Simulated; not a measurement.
# Zn8Se7, r2SCAN: a self-consistent calculation at fixed positions

Program: an electronic-structure code (development build), plane waves with its own PAW datasets. The cell is a crystal's, with a point defect. It was generated, and needn't be a real material.

## Input

Lengths are in Å, energies in eV and positions fractional. Keys for the starting density, mixing and convergence are left out.

```yaml
crystal:
  lattice:
    - [0.0, 5.68255307, 5.68255307]
    - [5.68255307, 0.0, 5.68255307]
    - [5.68255307, 5.68255307, 0.0]
  atoms:
    - { symbol: Zn, position: [0.0, 0.0, 0.0] }
    - { symbol: Zn, position: [0.0, 0.0, 0.5] }
    - { symbol: Zn, position: [0.0, 0.5, 0.0] }
    - { symbol: Zn, position: [0.0, 0.5, 0.5], spin: 0.25 }
    - { symbol: Zn, position: [0.5, 0.0, 0.0] }
    - { symbol: Zn, position: [0.5, 0.0, 0.5], spin: 0.25 }
    - { symbol: Zn, position: [0.5, 0.5, 0.0], spin: 0.25 }
    - { symbol: Zn, position: [0.5, 0.5, 0.5], spin: 0.25 }
    - { symbol: Se, position: [0.125, 0.125, 0.125] }
    - { symbol: Se, position: [0.125, 0.125, 0.625] }
    - { symbol: Se, position: [0.125, 0.625, 0.125] }
    - { symbol: Se, position: [0.125, 0.625, 0.625] }
    - { symbol: Se, position: [0.625, 0.125, 0.125] }
    - { symbol: Se, position: [0.625, 0.125, 0.625] }
    - { symbol: Se, position: [0.625, 0.625, 0.125] }
kpoints:
  mp_grid: { grid: [3, 3, 3], shift: [0.0, 0.0, 0.0] }
magnetization:
  spin_polarized: true
scf:
  occupations: { method: fermi_dirac, width: 0.0545 }
hamiltonian:
  pseudopotentials: { kind: paw }
  xc: r2scan
basis:
  ecutwfc: 500
total_charge: 1
```

## Result

- Free energy: -64968.1043 eV per cell, -4331.2070 eV per atom (its zero depends on the PAW datasets)
- Energy extrapolated to zero smearing: -64968.0973 eV per cell
- Valence electrons: 207
- k-points at the start of the run: 4
- Spin: collinear, with every site's spin moment under 0.01 μB

Electrons near each atom are the smooth valence density's integral over a sphere (radii in Å: Zn 1.40, Se 1.40). The spheres may overlap, only waves up to 11 Å⁻¹ are summed, and the values aren't ionic charges.

| Atom | Electrons |
|---|---|
| Zn 1 | 11.19 |
| Zn 2 | 11.19 |
| Zn 3 | 11.19 |
| Zn 4 | 11.01 |
| Zn 5 | 11.19 |
| Zn 6 | 11.01 |
| Zn 7 | 11.01 |
| Zn 8 | 11.01 |
| Se 9 | 15.12 |
| Se 10 | 15.09 |
| Se 11 | 15.09 |
| Se 12 | 15.09 |
| Se 13 | 15.09 |
| Se 14 | 15.09 |
| Se 15 | 15.09 |

Long-wave Fourier components of the smooth valence density, as its integral over the cell times exp(-iG·r), in electrons:

| h k l | d, Å | Re | Im |
|---|---|---|---|
| 0 1 0 | 6.562 | 10.5 | -10.4 |
| 1 0 0 | 6.562 | 10.5 | -10.4 |
| 0 0 1 | 6.562 | 10.5 | -10.4 |
| 1 1 1 | 6.562 | -10.5 | -10.4 |
| 0 1 1 | 5.683 | 0.00 | 14.3 |
| 1 0 1 | 5.683 | 0.00 | 14.3 |
| 1 1 0 | 5.683 | 0.00 | 14.3 |
| 0 1 -1 | 4.018 | -12.8 | 0.00 |
| 1 0 -1 | 4.018 | -12.8 | 0.00 |
| 1 1 2 | 4.018 | 12.8 | 0.00 |
| 1 2 1 | 4.018 | 12.8 | 0.00 |
| 1 -1 0 | 4.018 | -12.8 | 0.00 |
| 2 1 1 | 4.018 | 12.8 | 0.00 |
| 0 1 2 | 3.427 | -8.34 | -8.36 |

This state isn't known to be the ground state.
